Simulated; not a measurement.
# Pb2Ni3S2, r2SCAN: a self-consistent calculation at fixed positions

Program: an electronic-structure code (development build), plane waves with its own PAW datasets. The cell is strained, with displaced atoms. It was generated, and needn't be a real material.

## Input

Lengths are in Å, energies in eV and positions fractional. Keys for the starting density, mixing and convergence are left out.

```yaml
crystal:
  lattice:
    - [2.504824, -1.819209, -4.352895]
    - [-0.157011, 3.378717, -4.357223]
    - [2.840829, 1.8319, 4.554169]
  atoms:
    - { symbol: Pb, position: [0.029011, 0.998059, 0.038216] }
    - { symbol: Pb, position: [0.504899, 0.467798, 0.525209] }
    - { symbol: Ni, position: [0.48735, 0.938364, 0.435246] }
    - { symbol: Ni, position: [0.957126, 0.523155, 0.444477] }
    - { symbol: Ni, position: [0.995401, 0.008936, 0.515515] }
    - { symbol: S, position: [0.307674, 0.270207, 0.809808] }
    - { symbol: S, position: [0.687386, 0.716835, 0.118484] }
kpoints:
  mp_grid: { grid: [4, 4, 4], shift: [0.5, 0.0, 0.5] }
magnetization:
  spin_polarized: true
scf:
  occupations: { method: fermi_dirac }
hamiltonian:
  pseudopotentials: { kind: paw }
  xc: r2scan
basis:
  ecutwfc: 500
```

## Result

- Free energy: -43190.3805 eV per cell, -6170.0544 eV per atom (its zero depends on the PAW datasets)
- Energy extrapolated to zero smearing: -43190.3305 eV per cell
- Valence electrons: 94
- k-points at the start of the run: 32
- Spin: collinear, with every site's spin moment under 0.01 μB

Electrons near each atom are the smooth valence density's integral over a sphere (radii in Å: Pb 1.40, Ni 1.38, S 1.32). The spheres may overlap, only waves up to 11 Å⁻¹ are summed, and the values aren't ionic charges.

| Atom | Electrons |
|---|---|
| Pb 1 | 12.10 |
| Pb 2 | 12.07 |
| Ni 3 | 18.01 |
| Ni 4 | 17.94 |
| Ni 5 | 17.87 |
| S 6 | 5.42 |
| S 7 | 5.62 |

Long-wave Fourier components of the smooth valence density, as its integral over the cell times exp(-iG·r), in electrons:

| h k l | d, Å | Re | Im |
|---|---|---|---|
| 0 1 0 | 4.778 | 13.7 | 5.38 |
| 0 0 1 | 4.596 | -40.7 | -9.90 |
| 1 1 -1 | 4.410 | 15.4 | -6.12 |
| 1 0 0 | 4.397 | 12.0 | 1.77 |
| 1 0 -1 | 4.168 | -4.10 | -2.31 |
| 0 1 -1 | 3.946 | -5.68 | -0.67 |
| 1 1 0 | 3.714 | -1.33 | -9.27 |
| 0 1 1 | 2.910 | 8.18 | -5.18 |
| 1 -1 0 | 2.904 | 7.12 | -3.39 |
| 1 1 -2 | 2.828 | 5.78 | 18.0 |
| 1 2 -1 | 2.743 | 3.48 | 13.6 |
| 1 0 1 | 2.667 | 2.70 | -3.86 |
| 2 1 -1 | 2.653 | 3.85 | -1.95 |
| 1 -1 -1 | 2.571 | 11.2 | -9.36 |

This state isn't known to be the ground state.
